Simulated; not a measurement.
# Sr4O8Cr2, r2SCAN: a self-consistent calculation at fixed positions

Program: an electronic-structure code (development build), plane waves with its own PAW datasets. The cell is a known structure type with other elements put in, at an estimated volume. It was generated, and needn't be a real material.

## Input

Lengths are in Å, energies in eV and positions fractional. Keys for the starting density, mixing and convergence are left out.

```yaml
crystal:
  lattice:
    - [3.17064963, 5.00369871, 0.0]
    - [3.17064963, -5.00369871, 0.0]
    - [0.0, 0.0, -7.72920303]
  atoms:
    - { symbol: Sr, position: [0.1882, 0.8118, 0.75] }
    - { symbol: Sr, position: [0.8118, 0.1882, 0.25] }
    - { symbol: O, position: [0.72758, 0.81244, 0.75] }
    - { symbol: O, position: [0.27242, 0.18756, 0.25] }
    - { symbol: O, position: [0.81244, 0.72758, 0.25] }
    - { symbol: O, position: [0.18756, 0.27242, 0.75] }
    - { symbol: O, position: [0.24929, 0.75071, 0.43598] }
    - { symbol: O, position: [0.75071, 0.24929, 0.93598] }
    - { symbol: O, position: [0.75071, 0.24929, 0.56402] }
    - { symbol: O, position: [0.24929, 0.75071, 0.06402] }
    - { symbol: Sr, position: [0.5, 0.5, 0.0] }
    - { symbol: Sr, position: [0.5, 0.5, 0.5] }
    - { symbol: Cr, position: [0.85361, 0.14639, 0.75] }
    - { symbol: Cr, position: [0.14639, 0.85361, 0.25] }
kpoints:
  mp_grid: { grid: [4, 4, 3], shift: [0.5, 0.5, 0.5] }
magnetization:
  spin_polarized: false
scf:
  occupations: { method: fermi_dirac }
  lower_state_search: "off"
hamiltonian:
  pseudopotentials: { kind: paw }
  xc: r2scan
basis:
  ecutwfc: 500
```

## Result

- Free energy: -25549.1958 eV per cell, -1824.9426 eV per atom (its zero depends on the PAW datasets)
- Energy extrapolated to zero smearing: -25548.9468 eV per cell
- Valence electrons: 116
- k-points at the start of the run: 12
- Spin: not polarised

Electrons near each atom are the smooth valence density's integral over a sphere (radii in Å: Sr 1.40, O 0.95, Cr 1.40). The spheres may overlap, only waves up to 11 Å⁻¹ are summed, and the values aren't ionic charges.

| Atom | Electrons |
|---|---|
| Sr 1 | 7.98 |
| Sr 2 | 7.98 |
| O 3 | 5.69 |
| O 4 | 5.69 |
| O 5 | 5.69 |
| O 6 | 5.69 |
| O 7 | 5.69 |
| O 8 | 5.69 |
| O 9 | 5.69 |
| O 10 | 5.69 |
| Sr 11 | 8.03 |
| Sr 12 | 8.03 |
| Cr 13 | 15.16 |
| Cr 14 | 15.16 |

Long-wave Fourier components of the smooth valence density, as its integral over the cell times exp(-iG·r), in electrons:

| h k l | d, Å | Re | Im |
|---|---|---|---|
| 0 1 0 | 5.356 | 8.00 | 0.00 |
| 1 0 0 | 5.356 | 8.00 | 0.00 |
| 1 -1 0 | 5.004 | -5.19 | 0.00 |
| 0 1 1 | 4.403 | 14.9 | 0.00 |
| 0 1 -1 | 4.403 | -14.9 | 0.00 |
| 1 0 1 | 4.403 | -14.9 | 0.00 |
| 1 0 -1 | 4.403 | 14.9 | 0.00 |
| 1 -1 1 | 4.200 | -23.2 | 0.00 |
| 1 -1 -1 | 4.200 | 23.2 | 0.00 |
| 0 0 2 | 3.865 | -27.3 | 0.00 |
| 1 1 0 | 3.171 | 39.4 | 0.00 |
| 0 1 2 | 3.134 | -27.2 | 0.00 |
| 0 1 -2 | 3.134 | -27.2 | 0.00 |
| 1 0 2 | 3.134 | -27.2 | 0.00 |

This state isn't known to be the ground state.
